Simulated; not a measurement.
# Lu4Li4Eu2, PBE: a self-consistent calculation at fixed positions

Program: an electronic-structure code (development build), plane waves with its own PAW datasets. The cell is a known structure type with other elements put in, at an estimated volume. It was generated, and needn't be a real material.

## Input

Lengths are in Å, energies in eV and positions fractional. Keys for the starting density, mixing and convergence are left out.

```yaml
crystal:
  lattice:
    - [4.3892899, 0.0, 0.0]
    - [-2.19464495, 3.80123986, 0.0]
    - [0.0, 0.0, 14.71420643]
  atoms:
    - { symbol: Lu, position: [0.3333, 0.6667, 0.13] }
    - { symbol: Lu, position: [0.3333, 0.6667, 0.63] }
    - { symbol: Lu, position: [0.6667, 0.3333, 0.37] }
    - { symbol: Lu, position: [0.6667, 0.3333, 0.87] }
    - { symbol: Li, position: [0.3333, 0.6667, 0.31] }
    - { symbol: Li, position: [0.3333, 0.6667, 0.81] }
    - { symbol: Li, position: [0.6667, 0.3333, 0.19] }
    - { symbol: Li, position: [0.6667, 0.3333, 0.69] }
    - { symbol: Eu, position: [0.0, 0.0, 0.0], spin: 7.0 }
    - { symbol: Eu, position: [0.0, 0.0, 0.5], spin: -7.0 }
kpoints:
  mp_grid: { grid: [5, 5, 2], shift: [0.0, 0.0, 0.0] }
magnetization:
  spin_polarized: true
scf:
  occupations: { method: cold, width: 0.029 }
hamiltonian:
  pseudopotentials: { kind: paw }
  xc: pbe
basis:
  ecutwfc: 420
```

## Result

- Free energy: -77272.6157 eV per cell, -7727.2616 eV per atom (its zero depends on the PAW datasets)
- Energy extrapolated to zero smearing: -77272.6152 eV per cell
- Valence electrons: 146
- k-points at the start of the run: 18
- Spin: collinear
- Total spin moment of the cell: about 0.0 μB

Electrons near each atom are the smooth valence density's integral over a sphere (radii in Å: Lu 1.40, Li 1.40, Eu 1.40). The spheres may overlap, only waves up to 11 Å⁻¹ are summed, and the values aren't ionic charges. The spin moments are the program's own, from other spheres that don't overlap.

| Atom | Electrons | Spin moment, μB |
|---|---|---|
| Lu 1 | 22.90 | 0.17 |
| Lu 2 | 22.90 | -0.17 |
| Lu 3 | 22.90 | -0.17 |
| Lu 4 | 22.90 | 0.17 |
| Li 5 | 2.95 | -0.01 |
| Li 6 | 2.95 | 0.01 |
| Li 7 | 2.95 | 0.01 |
| Li 8 | 2.95 | -0.01 |
| Eu 9 | 14.98 | 6.96 |
| Eu 10 | 14.98 | -6.96 |

Long-wave Fourier components of the smooth valence density, as its integral over the cell times exp(-iG·r), in electrons:

| h k l | d, Å | Re | Im |
|---|---|---|---|
| 0 0 2 | 7.357 | 16.7 | 0.00 |
| 1 0 0 | 3.801 | -19.5 | 0.00 |
| 0 1 0 | 3.801 | -19.5 | 0.00 |
| 1 -1 0 | 3.801 | -19.6 | 0.00 |
| 0 0 4 | 3.679 | -52.1 | 0.00 |
| 1 0 2 | 3.377 | -32.0 | 0.00 |
| 1 0 -2 | 3.377 | 84.4 | 0.00 |
| 0 1 2 | 3.377 | 84.4 | 0.00 |
| 0 1 -2 | 3.377 | -32.0 | 0.00 |
| 1 -1 2 | 3.377 | 84.4 | 0.00 |
| 1 -1 -2 | 3.377 | -31.9 | 0.00 |
| 0 1 4 | 2.643 | 47.2 | 0.00 |
| 0 1 -4 | 2.643 | 49.6 | 0.00 |
| 1 0 4 | 2.643 | 49.6 | 0.00 |

This state isn't known to be the ground state.
